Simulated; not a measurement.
# Ir5B4Eu2, r2SCAN: a self-consistent calculation at fixed positions

Program: an electronic-structure code (development build), plane waves with its own PAW datasets. The cell is a known structure type with other elements put in, then strained and with its atoms displaced. It was generated, and needn't be a real material.

## Input

Lengths are in Å, energies in eV and positions fractional. Keys for the starting density, mixing and convergence are left out.

```yaml
crystal:
  lattice:
    - [-5.59426, 0.00201, -0.018503]
    - [2.816059, -0.015734, 5.751217]
    - [2.795315, 4.914676, -0.003743]
  atoms:
    - { symbol: Ir, position: [0.505672, 0.985204, 0.013189] }
    - { symbol: B, position: [0.470462, 0.260693, 0.668556] }
    - { symbol: B, position: [0.796772, 0.266806, 0.323594] }
    - { symbol: B, position: [0.530944, 0.739157, 0.325938] }
    - { symbol: B, position: [0.208686, 0.745706, 0.680654] }
    - { symbol: Ir, position: [0.251224, 0.500299, 0.488437] }
    - { symbol: Ir, position: [0.757042, 0.494487, 0.489511] }
    - { symbol: Eu, position: [0.145099, 0.294162, 0.989603] }
    - { symbol: Eu, position: [0.859006, 0.719547, 0.986701] }
    - { symbol: Ir, position: [0.998372, 0.992507, 0.495619] }
    - { symbol: Ir, position: [0.498068, 0.992373, 0.512896] }
kpoints:
  mp_grid: { grid: [4, 3, 4], shift: [0.5, 0.0, 0.5] }
magnetization:
  spin_polarized: false
scf:
  occupations: { method: gaussian, width: 0.0302 }
  lower_state_search: standard
hamiltonian:
  pseudopotentials: { kind: paw }
  xc: r2scan
basis:
  ecutwfc: 500
```

## Result

- Free energy: -77923.6884 eV per cell, -7083.9717 eV per atom (its zero depends on the PAW datasets)
- Energy extrapolated to zero smearing: -77923.6854 eV per cell
- Valence electrons: 131
- k-points at the start of the run: 24
- Spin: not polarised

Electrons near each atom are the smooth valence density's integral over a sphere (radii in Å: Ir 1.40, B 1.15, Eu 1.40). The spheres may overlap, only waves up to 11 Å⁻¹ are summed, and the values aren't ionic charges.

| Atom | Electrons |
|---|---|
| Ir 1 | 16.31 |
| B 2 | 3.04 |
| B 3 | 3.16 |
| B 4 | 3.24 |
| B 5 | 3.21 |
| Ir 6 | 16.46 |
| Ir 7 | 16.48 |
| Eu 8 | 14.73 |
| Eu 9 | 14.74 |
| Ir 10 | 16.28 |
| Ir 11 | 16.30 |

Long-wave Fourier components of the smooth valence density, as its integral over the cell times exp(-iG·r), in electrons:

| h k l | d, Å | Re | Im |
|---|---|---|---|
| 0 1 0 | 5.742 | 7.37 | 2.58 |
| 0 0 1 | 4.916 | -18.8 | -0.36 |
| 1 -1 0 | 4.492 | -1.53 | 2.13 |
| 1 -1 -1 | 4.481 | -0.01 | 1.42 |
| 1 0 -1 | 4.471 | -0.66 | -0.54 |
| 1 0 0 | 4.465 | 0.06 | 0.22 |
| 0 1 -1 | 3.744 | 7.13 | -0.38 |
| 0 1 1 | 3.725 | 6.59 | 1.75 |
| 1 -2 0 | 3.020 | -23.9 | 0.82 |
| 1 -2 -1 | 3.012 | -26.2 | 2.87 |
| 1 1 -1 | 3.003 | -24.9 | 1.92 |
| 1 1 0 | 2.996 | -24.9 | 0.21 |
| 0 2 0 | 2.871 | 25.8 | 5.90 |
| 2 -1 -1 | 2.797 | -5.05 | 0.78 |

This state isn't known to be the ground state.
